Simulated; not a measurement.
# Y4As4Zn2, a composed functional: a self-consistent calculation at fixed positions

Program: an electronic-structure code (development build), plane waves with its own PAW datasets. The cell is a known structure type with other elements put in, at an estimated volume. It was generated, and needn't be a real material.

## Input

Lengths are in Å, energies in eV and positions fractional. Keys for the starting density, mixing and convergence are left out.

```yaml
crystal:
  lattice:
    - [0.0, 0.0, 6.101755]
    - [6.249612, -3.208062, 3.050878]
    - [6.249612, 3.208062, -3.050878]
  atoms:
    - { symbol: "Y", position: [0.30525, 0.05533, 0.66583] }
    - { symbol: "Y", position: [0.69475, 0.94467, 0.33417] }
    - { symbol: "Y", position: [0.19475, 0.66583, 0.05533] }
    - { symbol: "Y", position: [0.80525, 0.33417, 0.94467] }
    - { symbol: As, position: [0.2974, 0.81087, 0.40567] }
    - { symbol: As, position: [0.7026, 0.18913, 0.59433] }
    - { symbol: As, position: [0.2026, 0.40567, 0.81087] }
    - { symbol: As, position: [0.7974, 0.59433, 0.18913] }
    - { symbol: Zn, position: [0.25, 0.5, 0.5] }
    - { symbol: Zn, position: [0.75, 0.5, 0.5] }
kpoints:
  mp_grid: { grid: [2, 2, 2], shift: [0, 0, 0] }
magnetization:
  spin_polarized: false
scf:
  occupations: { method: cold, width: 0.0134 }
hamiltonian:
  pseudopotentials: { kind: paw }
  xc: { preset: r2scan0, exx: 0.296 }
basis:
  ecutwfc: 500
```

## Result

The hybrid ran on the mesh above. Its free energy and density were then corrected to a 4×3×3 mesh, by adding the change that an r2SCAN run showed between the two meshes.

- Free energy: -41548.0688 eV per cell, -4154.8069 eV per atom (its zero depends on the PAW datasets)
- Valence electrons: 128
- k-points at the start of the run: 5
- Spin: not polarised

Electrons near each atom are the smooth valence density's integral over a sphere (radii in Å: Y 1.40, As 1.40, Zn 1.40). The spheres may overlap, only waves up to 11 Å⁻¹ are summed, and the values aren't ionic charges.

| Atom | Electrons |
|---|---|
| Y 1 | 8.71 |
| Y 2 | 8.71 |
| Y 3 | 8.71 |
| Y 4 | 8.71 |
| As 5 | 14.22 |
| As 6 | 14.22 |
| As 7 | 14.22 |
| As 8 | 14.22 |
| Zn 9 | 11.75 |
| Zn 10 | 11.75 |

Long-wave Fourier components of the smooth valence density, as its integral over the cell times exp(-iG·r), in electrons:

| h k l | d, Å | Re | Im |
|---|---|---|---|
| 0 1 1 | 6.250 | 26.6 | 0.00 |
| 0 0 1 | 5.708 | -26.1 | 0.00 |
| 0 1 0 | 5.708 | -26.1 | 0.00 |
| 1 0 -2 | 3.610 | -19.2 | 0.00 |
| 1 2 0 | 3.610 | 19.2 | 0.00 |
| 1 1 1 | 3.610 | -19.2 | 0.00 |
| 1 -1 -1 | 3.610 | 19.2 | 0.00 |
| 0 2 1 | 3.494 | -19.5 | 0.00 |
| 0 1 2 | 3.494 | -19.5 | 0.00 |
| 0 1 -1 | 3.208 | -34.3 | 0.00 |
| 0 2 2 | 3.125 | -40.7 | 0.00 |
| 2 1 -1 | 3.051 | 44.7 | 0.00 |
| 0 0 2 | 2.854 | 12.2 | 0.00 |
| 0 2 0 | 2.854 | 12.2 | 0.00 |

This state isn't known to be the ground state.
